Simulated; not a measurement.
# C2Ce, r2SCAN: a self-consistent calculation at fixed positions

Program: an electronic-structure code (development build), plane waves with its own PAW datasets. The cell is a known structure type with other elements put in, at an estimated volume. It was generated, and needn't be a real material.

## Input

Lengths are in Å, energies in eV and positions fractional. Keys for the starting density, mixing and convergence are left out.

```yaml
crystal:
  lattice:
    - [0.0, 3.763966, 0.0]
    - [3.763966, 0.0, 0.0]
    - [1.881983, 1.881983, -3.175526]
  atoms:
    - { symbol: C, position: [0.396, 0.396, 0.208] }
    - { symbol: C, position: [0.604, 0.604, 0.792] }
    - { symbol: Ce, position: [0.0, 0.0, 0.0] }
kpoints:
  mp_grid: { grid: [6, 6, 6], shift: [0.0, 0.0, 0.5] }
magnetization:
  spin_polarized: false
scf:
  occupations: { method: fermi_dirac }
  lower_state_search: standard
hamiltonian:
  pseudopotentials: { kind: paw }
  xc: r2scan
basis:
  ecutwfc: 500
```

## Result

- Free energy: -7093.9401 eV per cell, -2364.6467 eV per atom (its zero depends on the PAW datasets)
- Energy extrapolated to zero smearing: -7093.8730 eV per cell
- Valence electrons: 20
- k-points at the start of the run: 28
- Spin: not polarised

Electrons near each atom are the smooth valence density's integral over a sphere (radii in Å: C 1.06, Ce 1.40). The spheres may overlap, only waves up to 11 Å⁻¹ are summed, and the values aren't ionic charges.

| Atom | Electrons |
|---|---|
| C 1 | 4.20 |
| C 2 | 4.20 |
| Ce 3 | 9.31 |

Long-wave Fourier components of the smooth valence density, as its integral over the cell times exp(-iG·r), in electrons:

| h k l | d, Å | Re | Im |
|---|---|---|---|
| 0 1 0 | 3.238 | 1.08 | 0.00 |
| 0 1 1 | 3.238 | 1.08 | 0.00 |
| 1 0 0 | 3.238 | 1.08 | 0.00 |
| 1 0 1 | 3.238 | 1.08 | 0.00 |
| 0 0 1 | 3.175 | 5.99 | 0.00 |
| 1 1 1 | 2.662 | 7.81 | 0.00 |
| 1 -1 0 | 2.662 | 7.81 | 0.00 |
| 1 1 0 | 2.040 | 2.26 | 0.00 |
| 1 1 2 | 2.040 | 2.26 | 0.00 |
| 1 -1 1 | 2.040 | 2.26 | 0.00 |
| 1 -1 -1 | 2.040 | 2.26 | 0.00 |
| 0 2 1 | 1.882 | 3.16 | 0.00 |
| 2 0 1 | 1.882 | 3.16 | 0.00 |
| 0 1 2 | 1.845 | 1.61 | 0.00 |

This state isn't known to be the ground state.
